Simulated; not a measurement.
# Se4In2Ag2, r2SCAN: a self-consistent calculation at fixed positions

Program: an electronic-structure code (development build), plane waves with its own PAW datasets. The cell is a known structure type with other elements put in, then strained and with its atoms displaced. It was generated, and needn't be a real material.

## Input

Lengths are in Å, energies in eV and positions fractional. Keys for the starting density, mixing and convergence are left out.

```yaml
crystal:
  lattice:
    - [0.025078, 6.207098, -0.030416]
    - [6.19606, 0.025078, 0.006086]
    - [3.104602, 3.145906, -6.210593]
  atoms:
    - { symbol: Se, position: [0.357481, 0.370615, 0.756911] }
    - { symbol: Se, position: [0.63096, 0.110165, 0.24467] }
    - { symbol: Se, position: [0.890757, 0.930883, 0.713301] }
    - { symbol: Se, position: [0.129615, 0.598715, 0.250825] }
    - { symbol: In, position: [0.503127, 0.5139, 0.995588] }
    - { symbol: In, position: [0.244073, 0.74942, 0.499263] }
    - { symbol: Ag, position: [0.009252, 0.978399, 0.993431] }
    - { symbol: Ag, position: [0.76601, 0.250435, 0.481238] }
kpoints:
  mp_grid: { grid: [3, 3, 3], shift: [0.5, 0.0, 0.5] }
magnetization:
  spin_polarized: false
scf:
  occupations: { method: fermi_dirac }
  lower_state_search: "off"
hamiltonian:
  pseudopotentials: { kind: paw }
  xc: r2scan
basis:
  ecutwfc: 500
```

## Result

- Free energy: -48347.6118 eV per cell, -6043.4515 eV per atom (its zero depends on the PAW datasets)
- Energy extrapolated to zero smearing: -48347.6107 eV per cell
- Valence electrons: 128
- k-points at the start of the run: 14
- Spin: not polarised

Electrons near each atom are the smooth valence density's integral over a sphere (radii in Å: Se 1.40, In 1.40, Ag 1.40). The spheres may overlap, only waves up to 11 Å⁻¹ are summed, and the values aren't ionic charges.

| Atom | Electrons |
|---|---|
| Se 1 | 14.98 |
| Se 2 | 15.00 |
| Se 3 | 15.06 |
| Se 4 | 15.09 |
| In 5 | 11.27 |
| In 6 | 11.30 |
| Ag 7 | 17.98 |
| Ag 8 | 18.08 |

Long-wave Fourier components of the smooth valence density, as the integral over the cell of the density times exp(-iG·r), in electrons:

| h k l | d, Å | Re | Im |
|---|---|---|---|
| 0 0 1 | 6.198 | -2.16 | -1.43 |
| 1 0 1 | 5.572 | 5.01 | -6.78 |
| 0 1 0 | 5.547 | 8.32 | -7.97 |
| 0 1 1 | 5.538 | 4.67 | 10.7 |
| 1 0 0 | 5.529 | 10.2 | 3.16 |
| 1 1 1 | 4.403 | 0.09 | 4.95 |
| 1 -1 0 | 4.367 | -0.32 | 7.48 |
| 1 1 2 | 3.599 | 48.9 | -44.1 |
| 1 -1 1 | 3.584 | 42.6 | 45.9 |
| 1 1 0 | 3.580 | 46.5 | 46.0 |
| 1 -1 -1 | 3.556 | 42.0 | -53.3 |
| 1 0 2 | 3.455 | 7.96 | 3.83 |
| 0 1 -1 | 3.441 | 1.69 | 3.08 |
| 0 1 2 | 3.435 | 9.74 | -3.32 |

This state isn't known to be the ground state.
